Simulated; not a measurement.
# Nb2PGeS2, B3LYP: a self-consistent calculation at fixed positions

Program: an electronic-structure code (development build), plane waves with its own PAW datasets. The cell is a crystal's, with a point defect. It was generated, and needn't be a real material.

## Input

Lengths are in Å, energies in eV and positions fractional. Keys for the starting density, mixing and convergence are left out.

```yaml
crystal:
  lattice:
    - [0.004574, -0.036072, 4.692461]
    - [3.416758, -0.003316, 0.003328]
    - [1.700363, 5.958428, -2.389914]
  atoms:
    - { symbol: Nb, position: [0.62567, 0.88816, 0.226295], spin: 1.0 }
    - { symbol: Nb, position: [0.407944, 0.103589, 0.775931], spin: 1.0 }
    - { symbol: P, position: [0.233917, 0.479745, 0.98287] }
    - { symbol: Ge, position: [0.74245, 0.517266, 0.988963] }
    - { symbol: S, position: [0.184776, 0.773272, 0.426767] }
    - { symbol: S, position: [0.803597, 0.205904, 0.554526] }
kpoints:
  mp_grid: { grid: [3, 3, 2], shift: [0, 0, 0] }
magnetization:
  spin_polarized: true
scf:
  occupations: { method: fermi_dirac }
hamiltonian:
  pseudopotentials: { kind: paw }
  xc: b3lyp
total_charge: -1
basis:
  ecutwfc: 420
```

## Result

The hybrid ran on the mesh above. Its free energy and density were then corrected to a 4×6×3 mesh, by adding the change that a BLYP run showed between the two meshes.

- Free energy: -15992.2207 eV per cell, -2665.3701 eV per atom (its zero depends on the PAW datasets)
- Valence electrons: 58
- k-points at the start of the run: 10
- Spin: collinear, with every site's spin moment under 0.01 μB

Electrons near each atom are the smooth valence density's integral over a sphere (radii in Å: Nb 1.40, P 1.39, Ge 1.40, S 1.32). The spheres may overlap, only waves up to 11 Å⁻¹ are summed, and the values aren't ionic charges.

| Atom | Electrons |
|---|---|
| Nb 1 | 11.82 |
| Nb 2 | 11.90 |
| P 3 | 5.22 |
| Ge 4 | 14.06 |
| S 5 | 5.60 |
| S 6 | 5.58 |

Long-wave Fourier components of the smooth valence density, as its integral over the cell times exp(-iG·r), in electrons:

| h k l | d, Å | Re | Im |
|---|---|---|---|
| 0 0 1 | 5.941 | 10.7 | 0.73 |
| 1 0 -1 | 4.387 | -13.5 | 9.82 |
| 1 0 0 | 4.341 | -11.7 | 10.0 |
| 0 1 0 | 3.285 | 0.64 | 1.18 |
| 0 1 1 | 3.282 | -0.11 | 0.25 |
| 1 0 -2 | 3.050 | 5.63 | 7.49 |
| 1 0 1 | 3.004 | 2.10 | 6.77 |
| 0 0 2 | 2.971 | 2.30 | 2.39 |
| 1 1 0 | 2.765 | -8.80 | -6.29 |
| 1 -1 -1 | 2.760 | -6.75 | -6.57 |
| 0 1 -1 | 2.590 | -17.8 | 1.32 |
| 0 1 2 | 2.585 | -18.3 | -1.13 |
| 1 1 -1 | 2.517 | -6.75 | -7.49 |
| 1 -1 -2 | 2.510 | -4.32 | -6.90 |

This state isn't known to be the ground state.
